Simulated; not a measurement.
# W2BiCuO8, a composed functional: a self-consistent calculation at fixed positions

Program: an electronic-structure code (development build), plane waves with its own PAW datasets. The cell is strained, with displaced atoms. It was generated, and needn't be a real material.

## Input

Lengths are in Å, energies in eV and positions fractional. Keys for the starting density, mixing and convergence are left out.

```yaml
crystal:
  lattice:
    - [6.159646, -0.001507, 0.00106]
    - [-2.139565, 5.787274, -0.000584]
    - [-0.163458, -2.127907, 4.605072]
  atoms:
    - { symbol: W, position: [0.042062, 0.615149, 0.408726] }
    - { symbol: W, position: [0.35847, 0.573579, 0.903613] }
    - { symbol: Bi, position: [0.735327, 0.127467, 0.66755] }
    - { symbol: Cu, position: [0.211105, 0.085219, 0.147843] }
    - { symbol: O, position: [0.177958, 0.781691, 0.170393] }
    - { symbol: O, position: [0.911678, 0.815906, 0.596862] }
    - { symbol: O, position: [0.802482, 0.348572, 0.116448] }
    - { symbol: O, position: [0.220821, 0.402877, 0.104238] }
    - { symbol: O, position: [0.491152, 0.397662, 0.663577] }
    - { symbol: O, position: [0.650989, 0.813894, 0.104897] }
    - { symbol: O, position: [0.045057, 0.416854, 0.637508] }
    - { symbol: O, position: [0.37925, 0.827245, 0.67169] }
kpoints:
  mp_grid: { grid: [3, 4, 4], shift: [0.5, 0.5, 0.5] }
magnetization:
  spin_polarized: false
scf:
  occupations: { method: fermi_dirac }
  lower_state_search: "off"
hamiltonian:
  pseudopotentials: { kind: paw }
  xc:
    exchange: { pbe: { weight: 1.0, kappa: 1.166, mu: 0.2784 } }
    correlation: { pbe: { weight: 1.0, beta: 0.0323 } }
basis:
  ecutwfc: 420
```

## Result

- Free energy: -44827.5291 eV per cell, -3735.6274 eV per atom (its zero depends on the PAW datasets)
- Energy extrapolated to zero smearing: -44827.5285 eV per cell
- Valence electrons: 110
- k-points at the start of the run: 24
- Spin: not polarised

Electrons near each atom are the smooth valence density's integral over a sphere (radii in Å: W 1.40, Bi 1.40, Cu 1.40, O 0.95). The spheres may overlap, only waves up to 11 Å⁻¹ are summed, and the values aren't ionic charges.

| Atom | Electrons |
|---|---|
| W 1 | 13.60 |
| W 2 | 13.86 |
| Bi 3 | 12.63 |
| Cu 4 | 18.51 |
| O 5 | 5.85 |
| O 6 | 5.82 |
| O 7 | 5.80 |
| O 8 | 5.90 |
| O 9 | 5.80 |
| O 10 | 5.70 |
| O 11 | 5.87 |
| O 12 | 5.69 |

Long-wave Fourier components of the smooth valence density, as the integral over the cell of the density times exp(-iG·r), in electrons:

| h k l | d, Å | Re | Im |
|---|---|---|---|
| 1 0 0 | 5.672 | 9.16 | -19.9 |
| 0 1 0 | 5.253 | -3.70 | 1.70 |
| 1 -1 0 | 4.926 | -8.19 | 4.84 |
| 0 0 1 | 4.605 | 6.41 | -2.18 |
| 0 1 -1 | 4.531 | 0.91 | 2.04 |
| 1 0 -1 | 3.962 | 5.64 | -1.50 |
| 1 -1 1 | 3.828 | -3.87 | -1.27 |
| 1 1 -1 | 3.308 | 19.2 | -31.8 |
| 1 0 1 | 3.283 | -24.4 | -28.5 |
| 1 1 0 | 3.272 | 2.91 | 3.24 |
| 2 -1 0 | 3.038 | -16.4 | -22.1 |
| 1 -1 -1 | 3.036 | 30.3 | 10.9 |
| 1 -2 1 | 2.934 | 16.5 | -33.2 |
| 0 1 1 | 2.910 | 2.98 | -11.8 |

This state isn't known to be the ground state.
